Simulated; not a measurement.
# S4Cu2Ti2, PBE +U: a self-consistent calculation at fixed positions

Program: an electronic-structure code (development build), plane waves with its own PAW datasets. The cell is a known structure type with other elements put in, at an estimated volume. It was generated, and needn't be a real material.

## Input

Lengths are in Å, energies in eV and positions fractional. Keys for the starting density, mixing and convergence are left out.

```yaml
crystal:
  lattice:
    - [1.57386172, 2.72600721, 0.0]
    - [-1.57386172, 2.72600721, 0.0]
    - [0.0, 0.0, 14.69824408]
  atoms:
    - { symbol: S, position: [0.0, 0.0, 0.156] }
    - { symbol: S, position: [0.0, 0.0, 0.656] }
    - { symbol: S, position: [0.0, 0.0, 0.344] }
    - { symbol: S, position: [0.0, 0.0, 0.844] }
    - { symbol: Cu, position: [0.0, 0.0, 0.5] }
    - { symbol: Cu, position: [0.0, 0.0, 0.0] }
    - { symbol: Ti, position: [0.3333, 0.3334, 0.25] }
    - { symbol: Ti, position: [0.6666, 0.6667, 0.75] }
kpoints:
  mp_grid: { grid: [7, 7, 2], shift: [0.0, 0.0, 0.0] }
magnetization:
  spin_polarized: false
scf:
  occupations: { method: fermi_dirac }
hamiltonian:
  pseudopotentials: { kind: paw }
  xc: pbe
  hubbard:
    projectors: all-electron-ortho-atomic
    sites:
      - { species: Cu, l: d, u_eff: 2.81 }
      - { species: Ti, l: d, u_eff: 2.89 }
basis:
  ecutwfc: 420
```

## Result

- Free energy: -21856.6597 eV per cell, -2732.0825 eV per atom (its zero depends on the PAW datasets)
- Energy extrapolated to zero smearing: -21856.5816 eV per cell
- Valence electrons: 86
- k-points at the start of the run: 32
- Spin: not polarised

Electrons near each atom are the smooth valence density's integral over a sphere (radii in Å: S 1.32, Cu 1.40, Ti 1.40). The spheres may overlap, only waves up to 11 Å⁻¹ are summed, and the values aren't ionic charges.

| Atom | Electrons |
|---|---|
| S 1 | 5.71 |
| S 2 | 5.71 |
| S 3 | 5.71 |
| S 4 | 5.71 |
| Cu 5 | 18.42 |
| Cu 6 | 18.42 |
| Ti 7 | 11.81 |
| Ti 8 | 11.81 |

Eigenvalues of the Hubbard occupation matrices (for one spin):

- Cu 5 3d: 0.94 0.99 0.99 1.00 1.00
- Cu 6 3d: 0.94 0.99 0.99 1.00 1.00
- Ti 7 3d: 0.27 0.28 0.28 0.34 0.34
- Ti 8 3d: 0.27 0.28 0.28 0.34 0.34

Long-wave Fourier components of the smooth valence density, as its integral over the cell times exp(-iG·r), in electrons:

| h k l | d, Å | Re | Im |
|---|---|---|---|
| 0 0 2 | 7.349 | 6.42 | 0.00 |
| 0 0 4 | 3.675 | 38.3 | 0.00 |
| 0 1 0 | 2.726 | 29.9 | 0.00 |
| 1 0 0 | 2.726 | 29.9 | 0.00 |
| 1 1 0 | 2.726 | 29.9 | 0.00 |
| 0 1 1 | 2.680 | -11.6 | 0.00 |
| 0 1 -1 | 2.680 | 11.6 | 0.00 |
| 1 0 1 | 2.680 | -11.6 | 0.00 |
| 1 0 -1 | 2.680 | 11.6 | 0.00 |
| 1 1 1 | 2.680 | 11.6 | 0.00 |
| 1 1 -1 | 2.680 | -11.6 | 0.00 |
| 0 1 2 | 2.556 | 30.3 | 0.00 |
| 0 1 -2 | 2.556 | 30.3 | 0.00 |
| 1 0 2 | 2.556 | 30.3 | 0.00 |

This state isn't known to be the ground state.
